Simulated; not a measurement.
# H8Na2Ga2, a composed functional: a self-consistent calculation at fixed positions

Program: an electronic-structure code (development build), plane waves with its own PAW datasets. The cell is strained, with displaced atoms. It was generated, and needn't be a real material.

## Input

Lengths are in Å, energies in eV and positions fractional. Keys for the starting density, mixing and convergence are left out.

```yaml
crystal:
  lattice:
    - [3.698602, 3.350659, -0.096884]
    - [3.663242, -3.312197, 0.088931]
    - [0.007978, 0.202739, -6.950714]
  atoms:
    - { symbol: H, position: [0.202052, 0.193651, 0.758919] }
    - { symbol: H, position: [0.820372, 0.803773, 0.261716] }
    - { symbol: H, position: [0.207518, 0.176797, 0.247315] }
    - { symbol: H, position: [0.796376, 0.830133, 0.745355] }
    - { symbol: H, position: [0.696935, 0.305272, 0.571046] }
    - { symbol: H, position: [0.305924, 0.71615, 0.09042] }
    - { symbol: H, position: [0.298228, 0.682372, 0.439922] }
    - { symbol: H, position: [0.680289, 0.30592, 0.928158] }
    - { symbol: Na, position: [0.344917, 0.63846, 0.742049] }
    - { symbol: Na, position: [0.64959, 0.349258, 0.256363] }
    - { symbol: Ga, position: [0.82967, 0.167132, 0.749143] }
    - { symbol: Ga, position: [0.149678, 0.832014, 0.242015] }
kpoints:
  mp_grid: { grid: [4, 4, 3], shift: [0.5, 0.5, 0.0] }
magnetization:
  spin_polarized: false
scf:
  occupations: { method: fermi_dirac }
  lower_state_search: "off"
hamiltonian:
  pseudopotentials: { kind: paw }
  xc: { exchange: rpbe, correlation: pbe }
basis:
  ecutwfc: 420
```

## Result

- Free energy: -10683.4103 eV per cell, -890.2842 eV per atom (its zero depends on the PAW datasets)
- Energy extrapolated to zero smearing: -10683.4103 eV per cell
- Valence electrons: 52
- k-points at the start of the run: 24
- Spin: not polarised

Electrons near each atom are the smooth valence density's integral over a sphere (radii in Å: H 0.66, Na 1.40, Ga 1.40). The spheres may overlap, only waves up to 11 Å⁻¹ are summed, and the values aren't ionic charges.

| Atom | Electrons |
|---|---|
| H 1 | 0.61 |
| H 2 | 0.66 |
| H 3 | 0.64 |
| H 4 | 0.66 |
| H 5 | 0.71 |
| H 6 | 0.82 |
| H 7 | 0.67 |
| H 8 | 0.73 |
| Na 9 | 8.19 |
| Na 10 | 8.18 |
| Ga 11 | 12.37 |
| Ga 12 | 12.51 |

Long-wave Fourier components of the smooth valence density, as the integral over the cell of the density times exp(-iG·r), in electrons:

| h k l | d, Å | Re | Im |
|---|---|---|---|
| 0 0 1 | 6.942 | -0.37 | -0.02 |
| 1 0 0 | 4.962 | 2.87 | 0.45 |
| 0 1 0 | 4.911 | 1.77 | -0.36 |
| 1 0 1 | 4.123 | -6.56 | -1.51 |
| 0 1 -1 | 4.089 | -7.28 | 0.64 |
| 1 0 -1 | 3.956 | 7.51 | 0.56 |
| 0 1 1 | 3.934 | 8.73 | -0.10 |
| 1 1 0 | 3.681 | 34.9 | 2.30 |
| 0 0 2 | 3.471 | -34.5 | -1.25 |
| 1 -1 0 | 3.327 | -12.2 | -0.67 |
| 1 1 1 | 3.254 | -0.15 | -0.22 |
| 1 1 -1 | 3.250 | -0.37 | -0.16 |
| 1 -1 1 | 3.069 | -28.4 | -1.38 |
| 1 -1 -1 | 2.936 | 27.9 | -0.06 |

This state isn't known to be the ground state.
